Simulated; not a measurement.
# Ni2La2In4, PBE with spin-orbit coupling: a self-consistent calculation at fixed positions

Program: an electronic-structure code (development build), plane waves with its own PAW datasets. The cell is a known structure type with other elements put in, then strained and with its atoms displaced. It was generated, and needn't be a real material.

## Input

Lengths are in Å, energies in eV and positions fractional. Keys for the starting density, mixing and convergence are left out.

```yaml
crystal:
  lattice:
    - [4.31522, 0.037663, -0.111096]
    - [2.114515, -5.039442, -0.083887]
    - [0.197082, -0.043936, -7.877921]
  atoms:
    - { symbol: Ni, position: [0.809623, 0.414239, 0.729041], spin: 2, spin_axis: [0.02501, -0.00558, -0.99967] }
    - { symbol: Ni, position: [0.186434, 0.592993, 0.27583], spin: 2, spin_axis: [0.02501, -0.00558, -0.99967] }
    - { symbol: La, position: [0.047092, 0.867762, 0.74529] }
    - { symbol: La, position: [0.991753, 0.110349, 0.293236] }
    - { symbol: In, position: [0.323005, 0.311797, 0.947526] }
    - { symbol: In, position: [0.66465, 0.675054, 0.444213] }
    - { symbol: In, position: [0.568907, 0.734493, 0.030988] }
    - { symbol: In, position: [0.297684, 0.314788, 0.568829] }
kpoints:
  mp_grid: { grid: [5, 4, 3], shift: [0.0, 0.0, 0.5] }
magnetization:
  noncollinear: true
  spin_orbit: true
scf:
  occupations: { method: fermi_dirac, width: 0.0455 }
hamiltonian:
  pseudopotentials: { kind: paw_fr }
  xc: pbe
basis:
  ecutwfc: 420
```

## Result

- Free energy: -46591.5800 eV per cell, -5823.9475 eV per atom (its zero depends on the PAW datasets)
- Energy extrapolated to zero smearing: -46591.5584 eV per cell
- Valence electrons: 110
- k-points at the start of the run: 60
- Spin: spinor wavefunctions, with every site's spin moment under 0.01 μB

Electrons near each atom are the smooth valence density's integral over a sphere (radii in Å: Ni 1.38, La 1.40, In 1.40). The spheres may overlap, only waves up to 11 Å⁻¹ are summed, and the values aren't ionic charges.

| Atom | Electrons |
|---|---|
| Ni 1 | 17.85 |
| Ni 2 | 17.72 |
| La 3 | 8.34 |
| La 4 | 8.36 |
| In 5 | 11.54 |
| In 6 | 11.76 |
| In 7 | 11.56 |
| In 8 | 11.81 |

Long-wave Fourier components of the smooth valence density, as its integral over the cell times exp(-iG·r), in electrons:

| h k l | d, Å | Re | Im |
|---|---|---|---|
| 0 0 1 | 7.870 | -6.88 | 2.86 |
| 0 1 0 | 5.057 | -30.6 | 1.82 |
| 0 1 1 | 4.278 | 24.8 | -0.40 |
| 0 1 -1 | 4.232 | -13.6 | 3.53 |
| 1 0 0 | 3.991 | 3.06 | -6.67 |
| 1 1 0 | 3.941 | -6.18 | -4.25 |
| 0 0 2 | 3.935 | -11.1 | 4.70 |
| 1 0 1 | 3.622 | -24.1 | -2.53 |
| 1 1 1 | 3.598 | 14.6 | -2.07 |
| 1 0 -1 | 3.500 | 7.99 | -3.25 |
| 1 1 -1 | 3.454 | -14.4 | 2.49 |
| 0 1 2 | 3.124 | 3.80 | 0.36 |
| 0 1 -2 | 3.088 | 14.5 | 1.45 |
| 1 0 2 | 2.863 | -26.3 | 0.34 |

This state isn't known to be the ground state.
